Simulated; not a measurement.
# Mg2H4, r2SCAN: a self-consistent calculation at fixed positions

Program: an electronic-structure code (development build), plane waves with its own PAW datasets. The cell is strained, with displaced atoms. It was generated, and needn't be a real material.

## Input

Lengths are in Å, energies in eV and positions fractional. Keys for the starting density, mixing and convergence are left out.

```yaml
crystal:
  lattice:
    - [4.699089, -0.159971, 0.002398]
    - [-0.159971, 4.671865, 0.204871]
    - [0.001588, 0.135651, 2.990446]
  atoms:
    - { symbol: Mg, position: [0.007686, 0.012735, 0.962848] }
    - { symbol: Mg, position: [0.541914, 0.512882, 0.509847] }
    - { symbol: H, position: [0.321491, 0.317262, 0.006441] }
    - { symbol: H, position: [0.185482, 0.791148, 0.501543] }
    - { symbol: H, position: [0.683975, 0.681384, 0.013566] }
    - { symbol: H, position: [0.794142, 0.178046, 0.479671] }
kpoints:
  mp_grid: { grid: [4, 4, 6], shift: [0.0, 0.5, 0.5] }
magnetization:
  spin_polarized: false
scf:
  occupations: { method: fermi_dirac, width: 0.0273 }
  lower_state_search: "off"
hamiltonian:
  pseudopotentials: { kind: paw }
  xc: r2scan
basis:
  ecutwfc: 500
```

## Result

- Free energy: -3917.8225 eV per cell, -652.9704 eV per atom (its zero depends on the PAW datasets)
- Energy extrapolated to zero smearing: -3917.8225 eV per cell
- Valence electrons: 24
- k-points at the start of the run: 48
- Spin: not polarised

Electrons near each atom are the smooth valence density's integral over a sphere (radii in Å: Mg 1.40, H 0.66). The spheres may overlap, only waves up to 11 Å⁻¹ are summed, and the values aren't ionic charges.

| Atom | Electrons |
|---|---|
| Mg 1 | 8.94 |
| Mg 2 | 9.05 |
| H 3 | 0.69 |
| H 4 | 0.67 |
| H 5 | 0.74 |
| H 6 | 0.69 |

Long-wave Fourier components of the smooth valence density, as its integral over the cell times exp(-iG·r), in electrons:

| h k l | d, Å | Re | Im |
|---|---|---|---|
| 1 0 0 | 4.691 | 0.12 | 1.77 |
| 0 1 0 | 4.650 | -0.12 | 0.06 |
| 1 -1 0 | 3.421 | 15.2 | -1.13 |
| 1 1 0 | 3.195 | 14.5 | -3.10 |
| 0 0 1 | 2.982 | -0.13 | 1.87 |
| 0 1 1 | 2.618 | 12.0 | 0.05 |
| 1 0 1 | 2.523 | 11.6 | -0.89 |
| 1 0 -1 | 2.510 | 11.4 | -3.14 |
| 0 1 -1 | 2.414 | 11.4 | -2.11 |
| 2 0 0 | 2.345 | 10.0 | -3.91 |
| 0 2 0 | 2.325 | 10.7 | -2.23 |
| 1 -1 -1 | 2.320 | 2.14 | -0.55 |
| 1 1 1 | 2.254 | -1.60 | 2.90 |
| 1 -1 1 | 2.182 | 2.07 | 2.99 |

This state isn't known to be the ground state.
